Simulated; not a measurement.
# Sc2Au2Si2, PBE: a self-consistent calculation at fixed positions

Program: an electronic-structure code (development build), plane waves with its own PAW datasets. The cell is strained, with displaced atoms. It was generated, and needn't be a real material.

## Input

Lengths are in Å, energies in eV and positions fractional. Keys for the starting density, mixing and convergence are left out.

```yaml
crystal:
  lattice:
    - [4.166773, 0.012399, -0.01212]
    - [-2.072649, 3.644316, -0.008011]
    - [-0.019576, -0.026243, 6.705269]
  atoms:
    - { symbol: Sc, position: [0.962843, 0.932189, 0.492574] }
    - { symbol: Au, position: [0.724592, 0.465006, 0.165996] }
    - { symbol: Au, position: [0.720908, 0.428098, 0.807177] }
    - { symbol: Sc, position: [0.996162, 0.068858, 0.003759] }
    - { symbol: Si, position: [0.351333, 0.647983, 0.302025] }
    - { symbol: Si, position: [0.383188, 0.702562, 0.711774] }
kpoints:
  mp_grid: { grid: [5, 5, 3], shift: [0.0, 0.5, 0.5] }
magnetization:
  spin_polarized: false
scf:
  occupations: { method: cold, width: 0.0164 }
  lower_state_search: "off"
hamiltonian:
  pseudopotentials: { kind: paw }
  xc: pbe
basis:
  ecutwfc: 420
```

## Result

- Free energy: -31843.5381 eV per cell, -5307.2563 eV per atom (its zero depends on the PAW datasets)
- Energy extrapolated to zero smearing: -31843.5381 eV per cell
- Valence electrons: 68
- k-points at the start of the run: 38
- Spin: not polarised

Electrons near each atom are the smooth valence density's integral over a sphere (radii in Å: Sc 1.40, Au 1.40, Si 1.40). The spheres may overlap, only waves up to 11 Å⁻¹ are summed, and the values aren't ionic charges.

| Atom | Electrons |
|---|---|
| Sc 1 | 9.74 |
| Au 2 | 18.47 |
| Au 3 | 18.40 |
| Sc 4 | 9.91 |
| Si 5 | 3.77 |
| Si 6 | 3.67 |

Long-wave Fourier components of the smooth valence density, as the integral over the cell of the density times exp(-iG·r), in electrons:

| h k l | d, Å | Re | Im |
|---|---|---|---|
| 0 0 1 | 6.705 | 12.9 | 0.63 |
| 0 1 0 | 3.650 | -13.6 | -5.85 |
| 1 0 0 | 3.628 | 7.57 | 26.1 |
| 1 -1 0 | 3.610 | 8.16 | -21.5 |
| 0 0 2 | 3.353 | -4.51 | -2.17 |
| 0 1 -1 | 3.216 | -12.3 | -9.48 |
| 1 0 -1 | 3.203 | -0.10 | 10.6 |
| 0 1 1 | 3.196 | -7.06 | -9.55 |
| 1 -1 -1 | 3.180 | -2.34 | -3.75 |
| 1 0 1 | 3.179 | -1.94 | 8.42 |
| 1 -1 1 | 3.177 | -1.23 | -9.82 |
| 0 1 -2 | 2.479 | 20.4 | 0.77 |
| 1 0 -2 | 2.473 | 10.9 | -10.1 |
| 0 1 2 | 2.460 | 21.4 | 5.87 |

This state isn't known to be the ground state.
